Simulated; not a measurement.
# Cd2O2Cl2, a composed functional: a self-consistent calculation at fixed positions

Program: an electronic-structure code (development build), plane waves with its own PAW datasets. The cell is a known structure type with other elements put in, then strained and with its atoms displaced. It was generated, and needn't be a real material.

## Input

Lengths are in Å, energies in eV and positions fractional. Keys for the starting density, mixing and convergence are left out.

```yaml
crystal:
  lattice:
    - [3.681297, 0.011977, -0.061662]
    - [0.01038, 3.217749, -0.043263]
    - [-0.122565, -0.099223, 7.33948]
  atoms:
    - { symbol: Cd, position: [0.987558, 0.466208, 0.111403] }
    - { symbol: Cd, position: [0.493383, 0.050294, 0.870498] }
    - { symbol: O, position: [0.994988, 0.028688, 0.957494] }
    - { symbol: O, position: [0.552178, 0.430736, 0.052611] }
    - { symbol: Cl, position: [0.011497, 0.020881, 0.368059] }
    - { symbol: Cl, position: [0.487521, 0.513947, 0.691781] }
kpoints:
  mp_grid: { grid: [5, 6, 3], shift: [0.5, 0.5, 0.5] }
magnetization:
  spin_polarized: false
scf:
  occupations: { method: cold, width: 0.0255 }
  lower_state_search: "off"
hamiltonian:
  pseudopotentials: { kind: paw }
  xc: { exchange: r2scan, correlation: pbe }
basis:
  ecutwfc: 500
```

## Result

- Free energy: -19829.9811 eV per cell, -3304.9969 eV per atom (its zero depends on the PAW datasets)
- Energy extrapolated to zero smearing: -19829.9812 eV per cell
- Valence electrons: 66
- k-points at the start of the run: 45
- Spin: not polarised

Electrons near each atom are the smooth valence density's integral over a sphere (radii in Å: Cd 1.40, O 0.95, Cl 1.28). The spheres may overlap, only waves up to 11 Å⁻¹ are summed, and the values aren't ionic charges.

| Atom | Electrons |
|---|---|
| Cd 1 | 20.48 |
| Cd 2 | 20.52 |
| O 3 | 6.02 |
| O 4 | 6.14 |
| Cl 5 | 6.29 |
| Cl 6 | 6.78 |

Long-wave Fourier components of the smooth valence density, as its integral over the cell times exp(-iG·r), in electrons:

| h k l | d, Å | Re | Im |
|---|---|---|---|
| 0 0 1 | 7.334 | 31.1 | 2.35 |
| 1 0 0 | 3.680 | 0.24 | 1.63 |
| 0 0 2 | 3.667 | 6.16 | 1.29 |
| 1 0 -1 | 3.334 | -1.54 | 25.8 |
| 1 0 1 | 3.246 | 1.80 | -20.8 |
| 0 1 0 | 3.217 | 0.03 | -10.2 |
| 0 1 -1 | 2.975 | -2.05 | -21.5 |
| 0 1 1 | 2.917 | -1.69 | 6.84 |
| 1 0 -2 | 2.642 | 2.90 | 16.6 |
| 1 0 2 | 2.555 | 7.10 | -13.3 |
| 0 1 -2 | 2.451 | -1.40 | -32.2 |
| 0 0 3 | 2.445 | -5.61 | -5.62 |
| 1 1 0 | 2.429 | -9.45 | -0.84 |
| 1 -1 0 | 2.415 | -10.6 | -3.74 |

This state isn't known to be the ground state.
